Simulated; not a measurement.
# Fe2Ni6Ga2As2, PBE: a self-consistent calculation at fixed positions

Program: an electronic-structure code (development build), plane waves with its own PAW datasets. The cell is a stack of two films. It was generated, and needn't be a real material.

## Input

Lengths are in Å, energies in eV and positions fractional. Keys for the starting density, mixing and convergence are left out.

```yaml
crystal:
  lattice:
    - [3.770657, 0.139931, 0.014387]
    - [0.139931, 3.758214, -0.017041]
    - [0.050721, -0.060077, 13.579678]
  atoms:
    - { symbol: Fe, position: [0.103746, 0.303115, 0.182718] }
    - { symbol: Fe, position: [0.097588, 0.278958, 0.412973] }
    - { symbol: Ni, position: [0.100912, 0.796359, 0.058276] }
    - { symbol: Ni, position: [0.101661, 0.813134, 0.295799] }
    - { symbol: Ni, position: [0.575612, 0.292505, 0.062217] }
    - { symbol: Ni, position: [0.603726, 0.299514, 0.295693] }
    - { symbol: Ni, position: [0.603731, 0.81327, 0.176813] }
    - { symbol: Ni, position: [0.598661, 0.778915, 0.410538] }
    - { symbol: Ga, position: [0.228511, 0.79756, 0.535823] }
    - { symbol: Ga, position: [0.734682, 0.310504, 0.788291] }
    - { symbol: As, position: [0.229755, 0.300972, 0.668592] }
    - { symbol: As, position: [0.725923, 0.794683, 0.90698] }
kpoints:
  mp_grid: { grid: [5, 5, 2], shift: [0.5, 0.0, 0.0] }
magnetization:
  spin_polarized: false
scf:
  occupations: { method: cold, width: 0.2818 }
  lower_state_search: "off"
hamiltonian:
  pseudopotentials: { kind: paw }
  xc: pbe
basis:
  ecutwfc: 420
```

## Result

- Free energy: -61274.1048 eV per cell, -5106.1754 eV per atom (its zero depends on the PAW datasets)
- Energy extrapolated to zero smearing: -61274.0767 eV per cell
- Valence electrons: 196
- k-points at the start of the run: 26
- Spin: not polarised

Electrons near each atom are the smooth valence density's integral over a sphere (radii in Å: Fe 1.40, Ni 1.38, Ga 1.40, As 1.40). The spheres may overlap, only waves up to 11 Å⁻¹ are summed, and the values aren't ionic charges.

| Atom | Electrons |
|---|---|
| Fe 1 | 15.89 |
| Fe 2 | 15.70 |
| Ni 3 | 17.60 |
| Ni 4 | 17.97 |
| Ni 5 | 17.56 |
| Ni 6 | 17.96 |
| Ni 7 | 17.90 |
| Ni 8 | 17.85 |
| Ga 9 | 12.17 |
| Ga 10 | 12.15 |
| As 11 | 14.05 |
| As 12 | 13.96 |

Long-wave Fourier components of the smooth valence density, as its integral over the cell times exp(-iG·r), in electrons:

| h k l | d, Å | Re | Im |
|---|---|---|---|
| 0 0 1 | 13.579 | 4.46 | -58.9 |
| 0 0 2 | 6.790 | -11.4 | 0.28 |
| 0 0 3 | 4.526 | 5.96 | -19.9 |
| 1 0 0 | 3.763 | -4.44 | 0.71 |
| 0 1 0 | 3.750 | 2.31 | 3.60 |
| 1 0 1 | 3.634 | -6.74 | 27.2 |
| 0 1 -1 | 3.624 | -10.9 | 9.39 |
| 1 0 -1 | 3.619 | -1.98 | 21.6 |
| 0 1 1 | 3.606 | 13.1 | -4.73 |
| 0 0 4 | 3.395 | -8.99 | -5.70 |
| 1 0 2 | 3.302 | -28.0 | -11.2 |
| 0 1 -2 | 3.296 | 17.9 | 24.0 |
| 1 0 -2 | 3.280 | 28.1 | -6.89 |
| 0 1 2 | 3.270 | -3.15 | 28.3 |

This state isn't known to be the ground state.
